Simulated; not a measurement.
# S2La, a composed functional: a self-consistent calculation at fixed positions

Program: an electronic-structure code (development build), plane waves with its own PAW datasets. The cell is a known structure type with other elements put in, then strained and with its atoms displaced. It was generated, and needn't be a real material.

## Input

Lengths are in Å, energies in eV and positions fractional. Keys for the starting density, mixing and convergence are left out.

```yaml
crystal:
  lattice:
    - [0.00208, 4.535844, 0.000747]
    - [4.529265, 0.00208, -0.003032]
    - [2.269202, 2.268093, -5.289483]
  atoms:
    - { symbol: S, position: [0.741264, 0.264169, 0.509549] }
    - { symbol: S, position: [0.24294, 0.757816, 0.516893] }
    - { symbol: La, position: [0.951158, 0.00603, 5.3e-05] }
kpoints:
  mp_grid: { grid: [4, 4, 4], shift: [0.0, 0.0, 0.0] }
magnetization:
  spin_polarized: false
scf:
  occupations: { method: fermi_dirac }
  lower_state_search: "off"
hamiltonian:
  pseudopotentials: { kind: paw }
  xc:
    exchange: { pbe: { weight: 1.0, kappa: 0.505, mu: 0.1301 } }
    correlation: pbe
basis:
  ecutwfc: 420
```

## Result

- Free energy: -7918.6428 eV per cell, -2639.5476 eV per atom (its zero depends on the PAW datasets)
- Energy extrapolated to zero smearing: -7918.5789 eV per cell
- Valence electrons: 23
- k-points at the start of the run: 36
- Spin: not polarised

Electrons near each atom are the smooth valence density's integral over a sphere (radii in Å: S 1.32, La 1.40). The spheres may overlap, only waves up to 11 Å⁻¹ are summed, and the values aren't ionic charges.

| Atom | Electrons |
|---|---|
| S 1 | 4.94 |
| S 2 | 4.94 |
| La 3 | 7.97 |

Long-wave Fourier components of the smooth valence density, as its integral over the cell times exp(-iG·r), in electrons:

| h k l | d, Å | Re | Im |
|---|---|---|---|
| 0 0 1 | 5.288 | -2.18 | 0.81 |
| 1 0 0 | 4.169 | 5.73 | 1.82 |
| 1 0 1 | 4.168 | 5.99 | 1.83 |
| 0 1 1 | 4.166 | 6.01 | -0.22 |
| 0 1 0 | 4.162 | 5.88 | -0.23 |
| 1 1 1 | 3.207 | -1.41 | 1.80 |
| 1 -1 0 | 3.204 | -1.50 | 0.85 |
| 1 0 -1 | 2.784 | 3.28 | 1.03 |
| 0 1 2 | 2.784 | 3.63 | -0.17 |
| 1 0 2 | 2.783 | 3.14 | 1.06 |
| 0 1 -1 | 2.780 | 3.70 | -0.13 |
| 1 1 2 | 2.743 | 7.45 | 0.13 |
| 1 -1 -1 | 2.741 | 7.36 | 2.02 |
| 1 1 0 | 2.741 | 7.52 | 0.85 |

This state isn't known to be the ground state.
